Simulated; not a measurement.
# C2O6Li2V2, PBE: a self-consistent calculation at fixed positions

Program: an electronic-structure code (development build), plane waves with its own PAW datasets. The cell is a known structure type with other elements put in, at an estimated volume. It was generated, and needn't be a real material.

## Input

Lengths are in Å, energies in eV and positions fractional. Keys for the starting density, mixing and convergence are left out.

```yaml
crystal:
  lattice:
    - [1.8861776, 3.82948879, 2.49296522]
    - [5.80441231, 0.0, 0.0]
    - [-0.03133715, 0.12315622, -4.98593145]
  atoms:
    - { symbol: C, position: [0.1958, 0.734, 0.9317] }
    - { symbol: C, position: [0.8042, 0.266, 0.0683] }
    - { symbol: O, position: [0.3716, 0.8183, 0.8583] }
    - { symbol: O, position: [0.6284, 0.1817, 0.1417] }
    - { symbol: O, position: [0.2702, 0.6993, 0.2222] }
    - { symbol: O, position: [0.7298, 0.3007, 0.7778] }
    - { symbol: Li, position: [0.434, 0.334, 0.367] }
    - { symbol: Li, position: [0.566, 0.666, 0.633] }
    - { symbol: V, position: [0.15638, 0.23398, 0.74216], spin: 2.0 }
    - { symbol: V, position: [0.84362, 0.76602, 0.25784], spin: -2.0 }
    - { symbol: O, position: [0.0426, 0.322, 0.287] }
    - { symbol: O, position: [0.9574, 0.678, 0.713] }
kpoints:
  mp_grid: { grid: [5, 4, 4], shift: [0.5, 0.5, 0.0] }
magnetization:
  spin_polarized: true
scf:
  occupations: { method: gaussian, width: 0.0556 }
hamiltonian:
  pseudopotentials: { kind: paw }
  xc: pbe
basis:
  ecutwfc: 420
```

## Result

- Free energy: -10138.7231 eV per cell, -844.8936 eV per atom (its zero depends on the PAW datasets)
- Energy extrapolated to zero smearing: -10138.7202 eV per cell
- Valence electrons: 76
- k-points at the start of the run: 40
- Spin: collinear
- Total spin moment of the cell: about 0.0 μB

Electrons near each atom are the smooth valence density's integral over a sphere (radii in Å: C 1.06, O 0.95, Li 1.40, V 1.40). The spheres may overlap, only waves up to 11 Å⁻¹ are summed, and the values aren't ionic charges. The spin moments are the program's own, from other spheres that don't overlap.

| Atom | Electrons | Spin moment, μB |
|---|---|---|
| C 1 | 5.72 | 0.01 |
| C 2 | 5.72 | -0.01 |
| O 3 | 5.97 | 0.00 |
| O 4 | 5.97 | 0.00 |
| O 5 | 6.00 | 0.01 |
| O 6 | 6.00 | -0.01 |
| Li 7 | 4.60 | 0.00 |
| Li 8 | 4.60 | 0.00 |
| V 9 | 12.31 | 2.24 |
| V 10 | 12.31 | -2.24 |
| O 11 | 5.98 | 0.01 |
| O 12 | 5.98 | -0.01 |

Long-wave Fourier components of the smooth valence density, as its integral over the cell times exp(-iG·r), in electrons:

| h k l | d, Å | Re | Im |
|---|---|---|---|
| 0 1 0 | 5.231 | -4.53 | 0.00 |
| 0 0 1 | 4.246 | 6.93 | 0.00 |
| 1 0 -1 | 4.152 | -13.8 | 0.00 |
| 1 1 0 | 4.082 | -3.00 | 0.00 |
| 1 0 0 | 3.890 | 10.2 | 0.00 |
| 0 1 1 | 3.727 | 11.8 | 0.00 |
| 1 1 -1 | 3.727 | -6.21 | 0.00 |
| 0 1 -1 | 2.987 | -3.38 | 0.00 |
| 1 -1 -1 | 2.922 | -13.3 | 0.00 |
| 1 2 0 | 2.805 | -9.38 | 0.00 |
| 1 -1 0 | 2.624 | -3.35 | 0.00 |
| 0 2 0 | 2.615 | -36.9 | 0.00 |
| 1 1 1 | 2.508 | 20.0 | 0.00 |
| 1 2 -1 | 2.507 | 1.12 | 0.00 |

This state isn't known to be the ground state.
